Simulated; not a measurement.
# VF3K, PBEsol +U with spin-orbit coupling: a self-consistent calculation at fixed positions

Program: an electronic-structure code (development build), plane waves with its own PAW datasets. The cell matches entry 4344527 of the Crystallography Open Database, at 1.034 times its volume per atom.

## Input

Lengths are in Å, energies in eV and positions fractional. Keys for the starting density, mixing and convergence are left out.

```yaml
crystal:
  lattice:
    - [4.177109, 0.0, 0.0]
    - [0.0, 4.177109, 0.0]
    - [0.0, 0.0, 4.177109]
  atoms:
    - { symbol: V, position: [0.5, 0.5, 0.5], spin: 2, spin_axis: [0.84404, -0.52006, -0.13092] }
    - { symbol: F, position: [0.5, 0.5, 0.0] }
    - { symbol: F, position: [0.0, 0.5, 0.5] }
    - { symbol: F, position: [0.5, 0.0, 0.5] }
    - { symbol: K, position: [0.0, 0.0, 0.0] }
kpoints:
  mp_grid: { grid: [4, 4, 4], shift: [0.5, 0.5, 0.5] }
magnetization:
  noncollinear: true
  spin_orbit: true
scf:
  occupations: { method: cold, width: 0.1328 }
hamiltonian:
  pseudopotentials: { kind: paw_fr }
  xc: pbesol
  hubbard:
    projectors: all-electron-ortho-atomic
    sites: [{ species: V, l: d, u: 2.47, j: 0.48 }]
basis:
  ecutwfc: 420
```

## Result

- Free energy: -6806.9608 eV per cell, -1361.3922 eV per atom (its zero depends on the PAW datasets)
- Energy extrapolated to zero smearing: -6806.9608 eV per cell
- Valence electrons: 43
- k-points at the start of the run: 32
- Spin: spinor wavefunctions
- Total spin moment of the cell: about (2.5, -1.6, -0.4) μB

Electrons near each atom are the smooth valence density's integral over a sphere (radii in Å: V 1.40, F 0.96, K 1.40). The spheres may overlap, only waves up to 11 Å⁻¹ are summed, and the values aren't ionic charges. The spin moments are the program's own, under a smooth weight round each atom that overlaps its neighbours', so an atom can show some of a neighbour's spin and they needn't add up to the total.

| Atom | Electrons | Spin moment (x, y, z), μB |
|---|---|---|
| V 1 | 12.25 | 2.03, -1.25, -0.32 |
| F 2 | 6.72 | 0.18, -0.11, -0.03 |
| F 3 | 6.72 | 0.18, -0.11, -0.03 |
| F 4 | 6.72 | 0.18, -0.11, -0.03 |
| K 5 | 7.82 | 0.00, 0.00, 0.00 |

Eigenvalues of the Hubbard occupation matrices (spin and orbital together):

- V 1 3d: 0.04 0.04 0.04 0.10 0.10 0.11 0.11 1.00 1.00 1.00

Long-wave Fourier components of the smooth valence density, as its integral over the cell times exp(-iG·r), in electrons:

| h k l | d, Å | Re | Im |
|---|---|---|---|
| 0 0 1 | 4.177 | -9.86 | 0.00 |
| 0 1 0 | 4.177 | -9.86 | 0.00 |
| 1 0 0 | 4.177 | -9.86 | 0.00 |
| 0 1 1 | 2.954 | 7.78 | 0.00 |
| 0 1 -1 | 2.954 | 7.78 | 0.00 |
| 1 0 1 | 2.954 | 7.78 | 0.00 |
| 1 0 -1 | 2.954 | 7.78 | 0.00 |
| 1 1 0 | 2.954 | 7.78 | 0.00 |
| 1 -1 0 | 2.954 | 7.78 | 0.00 |
| 1 1 1 | 2.412 | 11.2 | 0.00 |
| 1 1 -1 | 2.412 | 11.2 | 0.00 |
| 1 -1 1 | 2.412 | 11.2 | 0.00 |
| 1 -1 -1 | 2.412 | 11.2 | 0.00 |
| 0 0 2 | 2.089 | 21.8 | 0.00 |

This state isn't known to be the ground state.
